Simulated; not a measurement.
# Br4Ga4Be2, r2SCAN: a self-consistent calculation at fixed positions

Program: an electronic-structure code (development build), plane waves with its own PAW datasets. The cell is a known structure type with other elements put in, then strained and with its atoms displaced. It was generated, and needn't be a real material.

## Input

Lengths are in Å, energies in eV and positions fractional. Keys for the starting density, mixing and convergence are left out.

```yaml
crystal:
  lattice:
    - [7.472486, 0.063563, -0.003994]
    - [0.063563, 7.619304, -0.019533]
    - [-0.002186, -0.010688, 4.329758]
  atoms:
    - { symbol: Br, position: [0.176293, 0.696591, 0.442394] }
    - { symbol: Br, position: [0.377178, 0.12407, 0.459789] }
    - { symbol: Br, position: [0.858076, 0.34323, 0.526293] }
    - { symbol: Br, position: [0.671004, 0.821478, 0.436889] }
    - { symbol: Ga, position: [0.402071, 0.882897, 0.982208] }
    - { symbol: Ga, position: [0.156267, 0.379999, 0.047793] }
    - { symbol: Ga, position: [0.627803, 0.091485, 0.969984] }
    - { symbol: Ga, position: [0.837514, 0.630177, 0.01077] }
    - { symbol: Be, position: [0.969037, 0.030927, 0.945722] }
    - { symbol: Be, position: [0.54159, 0.496823, 0.033968] }
kpoints:
  mp_grid: { grid: [3, 3, 4], shift: [0.5, 0.5, 0.0] }
magnetization:
  spin_polarized: false
scf:
  occupations: { method: fermi_dirac, width: 0.133 }
  lower_state_search: "off"
hamiltonian:
  pseudopotentials: { kind: paw }
  xc: r2scan
basis:
  ecutwfc: 500
```

## Result

- Free energy: -26516.0788 eV per cell, -2651.6079 eV per atom (its zero depends on the PAW datasets)
- Energy extrapolated to zero smearing: -26516.0494 eV per cell
- Valence electrons: 84
- k-points at the start of the run: 19
- Spin: not polarised

Electrons near each atom are the smooth valence density's integral over a sphere (radii in Å: Br 1.40, Ga 1.40, Be 1.31). The spheres may overlap, only waves up to 11 Å⁻¹ are summed, and the values aren't ionic charges.

| Atom | Electrons |
|---|---|
| Br 1 | 6.03 |
| Br 2 | 6.11 |
| Br 3 | 6.05 |
| Br 4 | 6.16 |
| Ga 5 | 11.80 |
| Ga 6 | 11.54 |
| Ga 7 | 11.83 |
| Ga 8 | 11.71 |
| Be 9 | 1.11 |
| Be 10 | 1.18 |

Long-wave Fourier components of the smooth valence density, as its integral over the cell times exp(-iG·r), in electrons:

| h k l | d, Å | Re | Im |
|---|---|---|---|
| 0 1 0 | 7.618 | 3.58 | 3.66 |
| 1 0 0 | 7.472 | -5.87 | 3.07 |
| 1 1 0 | 5.380 | -29.5 | -1.41 |
| 1 -1 0 | 5.290 | -22.6 | 3.06 |
| 0 0 1 | 4.330 | 25.9 | -4.29 |
| 0 2 0 | 3.809 | -0.74 | 0.83 |
| 0 1 -1 | 3.772 | -0.48 | -3.00 |
| 0 1 1 | 3.756 | 2.21 | 5.17 |
| 1 0 -1 | 3.748 | -0.41 | 4.71 |
| 1 0 1 | 3.745 | -7.83 | -0.60 |
| 2 0 0 | 3.736 | -9.46 | 0.40 |
| 1 2 0 | 3.417 | 13.9 | 1.67 |
| 1 1 -1 | 3.380 | -19.0 | -3.35 |
| 2 1 0 | 3.377 | -4.75 | -1.50 |

This state isn't known to be the ground state.
